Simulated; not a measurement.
# Cu3SbSe4, PBE: a self-consistent calculation at fixed positions

Program: an electronic-structure code (development build), plane waves with its own PAW datasets. The cell is strained, with displaced atoms. It was generated, and needn't be a real material.

## Input

Lengths are in Å, energies in eV and positions fractional. Keys for the starting density, mixing and convergence are left out.

```yaml
crystal:
  lattice:
    - [-0.104108, 5.531881, 0.019295]
    - [5.492766, -0.104108, -0.015917]
    - [2.710187, 2.694662, -5.523921]
  atoms:
    - { symbol: Cu, position: [0.503792, 0.497947, 0.999453] }
    - { symbol: Sb, position: [0.995059, 0.987985, 0.003284] }
    - { symbol: Se, position: [0.608752, 0.604732, 0.263417] }
    - { symbol: Se, position: [0.384572, 0.88435, 0.731417] }
    - { symbol: Se, position: [0.128368, 0.121664, 0.265201] }
    - { symbol: Se, position: [0.880131, 0.385241, 0.732535] }
    - { symbol: Cu, position: [0.74657, 0.239298, 0.510601] }
    - { symbol: Cu, position: [0.244375, 0.740838, 0.500233] }
kpoints:
  mp_grid: { grid: [4, 4, 3], shift: [0.0, 0.0, 0.0] }
magnetization:
  spin_polarized: false
scf:
  occupations: { method: fermi_dirac, width: 0.0453 }
  lower_state_search: "off"
hamiltonian:
  pseudopotentials: { kind: paw }
  xc: pbe
basis:
  ecutwfc: 420
```

## Result

- Free energy: -48236.9537 eV per cell, -6029.6192 eV per atom (its zero depends on the PAW datasets)
- Energy extrapolated to zero smearing: -48236.9508 eV per cell
- Valence electrons: 136
- k-points at the start of the run: 26
- Spin: not polarised

Electrons near each atom are the smooth valence density's integral over a sphere (radii in Å: Cu 1.40, Sb 1.40, Se 1.40). The spheres may overlap, only waves up to 11 Å⁻¹ are summed, and the values aren't ionic charges.

| Atom | Electrons |
|---|---|
| Cu 1 | 18.66 |
| Sb 2 | 13.29 |
| Se 3 | 15.25 |
| Se 4 | 15.26 |
| Se 5 | 15.21 |
| Se 6 | 15.29 |
| Cu 7 | 18.87 |
| Cu 8 | 18.85 |

Long-wave Fourier components of the smooth valence density, as its integral over the cell times exp(-iG·r), in electrons:

| h k l | d, Å | Re | Im |
|---|---|---|---|
| 0 0 1 | 5.525 | -10.7 | 0.93 |
| 1 0 0 | 4.958 | -6.37 | -0.18 |
| 1 0 1 | 4.931 | -7.98 | 1.62 |
| 0 1 1 | 4.928 | -5.52 | 1.41 |
| 0 1 0 | 4.906 | -6.09 | -0.36 |
| 1 -1 0 | 3.971 | -5.62 | -1.21 |
| 1 1 1 | 3.824 | -5.43 | -1.52 |
| 1 -1 -1 | 3.239 | 55.4 | 44.6 |
| 1 -1 1 | 3.211 | 54.3 | -48.1 |
| 1 1 0 | 3.146 | 53.8 | -40.9 |
| 1 1 2 | 3.143 | 52.4 | 45.6 |
| 1 0 -1 | 3.075 | -3.84 | 0.38 |
| 0 1 2 | 3.067 | -6.36 | 0.81 |
| 1 0 2 | 3.056 | -2.33 | 0.96 |

This state isn't known to be the ground state.
